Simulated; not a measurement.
# Ca6Ge2O2, a composed functional: a self-consistent calculation at fixed positions

Program: an electronic-structure code (development build), plane waves with its own PAW datasets. The cell is a known structure type with other elements put in, then strained and with its atoms displaced. It was generated, and needn't be a real material.

## Input

Lengths are in Å, energies in eV and positions fractional. Keys for the starting density, mixing and convergence are left out.

```yaml
crystal:
  lattice:
    - [0.074746, 6.991109, -0.034673]
    - [6.731633, 0.074746, 0.1726]
    - [3.281141, 3.557446, -4.769282]
  atoms:
    - { symbol: Ca, position: [0.264249, 0.21252, 0.512549] }
    - { symbol: Ca, position: [0.781634, 0.733516, 0.460597] }
    - { symbol: Ca, position: [0.266485, 0.249861, 0.929897] }
    - { symbol: Ca, position: [0.250084, 0.7255, 0.01433] }
    - { symbol: Ca, position: [0.768161, 0.746294, 0.047283] }
    - { symbol: Ca, position: [0.76922, 0.234232, 0.962897] }
    - { symbol: Ge, position: [0.255311, 0.779225, 0.497581] }
    - { symbol: Ge, position: [0.749366, 0.252314, 0.50045] }
    - { symbol: O, position: [0.002138, 0.034045, 0.996464] }
    - { symbol: O, position: [0.567392, 0.537273, 0.949149] }
kpoints:
  mp_grid: { grid: [2, 2, 2], shift: [0, 0, 0] }
magnetization:
  spin_polarized: false
scf:
  occupations: { method: methfessel_paxton, width: 0.1132 }
hamiltonian:
  pseudopotentials: { kind: paw }
  xc: { preset: r2scan0, exx: 0.241 }
basis:
  ecutwfc: 500
```

## Result

The hybrid ran on the mesh above. Its free energy and density were then corrected to a 3×3×4 mesh, by adding the change that an r2SCAN run showed between the two meshes.

- Free energy: -20678.5141 eV per cell, -2067.8514 eV per atom (its zero depends on the PAW datasets)
- Valence electrons: 100
- k-points at the start of the run: 8
- Spin: not polarised

Electrons near each atom are the smooth valence density's integral over a sphere (radii in Å: Ca 1.40, Ge 1.40, O 0.95). The spheres may overlap, only waves up to 11 Å⁻¹ are summed, and the values aren't ionic charges.

| Atom | Electrons |
|---|---|
| Ca 1 | 8.44 |
| Ca 2 | 8.51 |
| Ca 3 | 8.57 |
| Ca 4 | 8.38 |
| Ca 5 | 8.47 |
| Ca 6 | 8.56 |
| Ge 7 | 12.82 |
| Ge 8 | 12.85 |
| O 9 | 5.82 |
| O 10 | 5.63 |

Long-wave Fourier components of the smooth valence density, as its integral over the cell times exp(-iG·r), in electrons:

| h k l | d, Å | Re | Im |
|---|---|---|---|
| 1 0 1 | 5.694 | 6.24 | 0.32 |
| 0 1 0 | 5.657 | 2.48 | 0.02 |
| 1 0 0 | 5.635 | 1.87 | 2.20 |
| 0 1 1 | 5.393 | 7.08 | -0.20 |
| 1 1 1 | 4.900 | 2.34 | 3.73 |
| 0 0 1 | 4.833 | 0.51 | 2.56 |
| 1 -1 0 | 4.793 | 1.19 | -5.65 |
| 2 0 1 | 3.495 | 18.8 | -3.28 |
| 1 1 0 | 3.493 | 17.3 | -4.97 |
| 1 -1 1 | 3.480 | 18.2 | 7.37 |
| 1 1 2 | 3.391 | 21.2 | -3.40 |
| 0 2 1 | 3.362 | 17.6 | -6.67 |
| 1 -1 -1 | 3.331 | 18.2 | 5.60 |
| 2 1 1 | 2.990 | -0.72 | 2.51 |

This state isn't known to be the ground state.
